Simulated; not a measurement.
# Fe6Ge6Cl, BLYP: a self-consistent calculation at fixed positions

Program: an electronic-structure code (development build), plane waves with its own PAW datasets. The cell is disordered. It was generated, and needn't be a real material.

## Input

Lengths are in Å, energies in eV and positions fractional. Keys for the starting density, mixing and convergence are left out.

```yaml
crystal:
  lattice:
    - [6.385191, -0.666473, -0.019453]
    - [0.10618, 6.102931, -1.796038]
    - [-0.685917, -0.115247, 5.475459]
  atoms:
    - { symbol: Fe, position: [0.790883, 0.657832, 0.36872] }
    - { symbol: Fe, position: [0.629101, 0.321319, 0.950026] }
    - { symbol: Fe, position: [0.004714, 0.508297, 0.905859] }
    - { symbol: Fe, position: [0.189315, 0.564486, 0.377296] }
    - { symbol: Fe, position: [0.42531, 0.66302, 0.07532] }
    - { symbol: Fe, position: [0.112837, 0.920714, 0.68939] }
    - { symbol: Ge, position: [0.782777, 0.07706, 0.577276] }
    - { symbol: Ge, position: [0.887996, 0.127972, 0.177451] }
    - { symbol: Cl, position: [0.412559, 0.974428, 0.459183] }
    - { symbol: Ge, position: [0.298089, 0.112836, 0.124952] }
    - { symbol: Ge, position: [0.57039, 0.351228, 0.467598] }
    - { symbol: Ge, position: [0.562838, 0.897308, 0.824915] }
    - { symbol: Ge, position: [0.196432, 0.260827, 0.564048] }
kpoints:
  mp_grid: { grid: [3, 3, 4], shift: [0.5, 0.5, 0.0] }
magnetization:
  spin_polarized: false
scf:
  occupations: { method: fermi_dirac, width: 0.0169 }
  lower_state_search: "off"
hamiltonian:
  pseudopotentials: { kind: paw }
  xc: blyp
basis:
  ecutwfc: 420
```

## Result

- Free energy: -53829.1782 eV per cell, -4140.7060 eV per atom (its zero depends on the PAW datasets)
- Energy extrapolated to zero smearing: -53829.1636 eV per cell
- Valence electrons: 187
- k-points at the start of the run: 19
- Spin: not polarised

Electrons near each atom are the smooth valence density's integral over a sphere (radii in Å: Fe 1.40, Ge 1.40, Cl 1.28). The spheres may overlap, only waves up to 11 Å⁻¹ are summed, and the values aren't ionic charges.

| Atom | Electrons |
|---|---|
| Fe 1 | 15.43 |
| Fe 2 | 15.66 |
| Fe 3 | 15.22 |
| Fe 4 | 15.50 |
| Fe 5 | 15.48 |
| Fe 6 | 15.68 |
| Ge 7 | 13.36 |
| Ge 8 | 12.99 |
| Cl 9 | 6.66 |
| Ge 10 | 13.24 |
| Ge 11 | 13.16 |
| Ge 12 | 13.12 |
| Ge 13 | 13.28 |

Long-wave Fourier components of the smooth valence density, as its integral over the cell times exp(-iG·r), in electrons:

| h k l | d, Å | Re | Im |
|---|---|---|---|
| 1 0 0 | 6.319 | -3.59 | -1.61 |
| 0 1 0 | 6.016 | -0.42 | -12.0 |
| 0 0 1 | 5.196 | -6.71 | -3.35 |
| 0 1 -1 | 4.743 | -7.34 | -15.7 |
| 1 -1 0 | 4.662 | -8.63 | 0.65 |
| 1 0 -1 | 4.364 | -10.7 | -2.35 |
| 1 1 0 | 4.106 | 4.83 | 2.51 |
| 1 1 -1 | 3.875 | 6.61 | -17.4 |
| 1 0 1 | 3.736 | -14.5 | 6.15 |
| 1 -1 1 | 3.716 | -13.5 | -5.09 |
| 0 1 1 | 3.433 | -3.98 | 19.7 |
| 1 -1 -1 | 3.267 | -23.0 | 14.1 |
| 2 0 0 | 3.159 | -7.38 | -15.5 |
| 0 2 -1 | 3.055 | 46.7 | -13.6 |

This state isn't known to be the ground state.
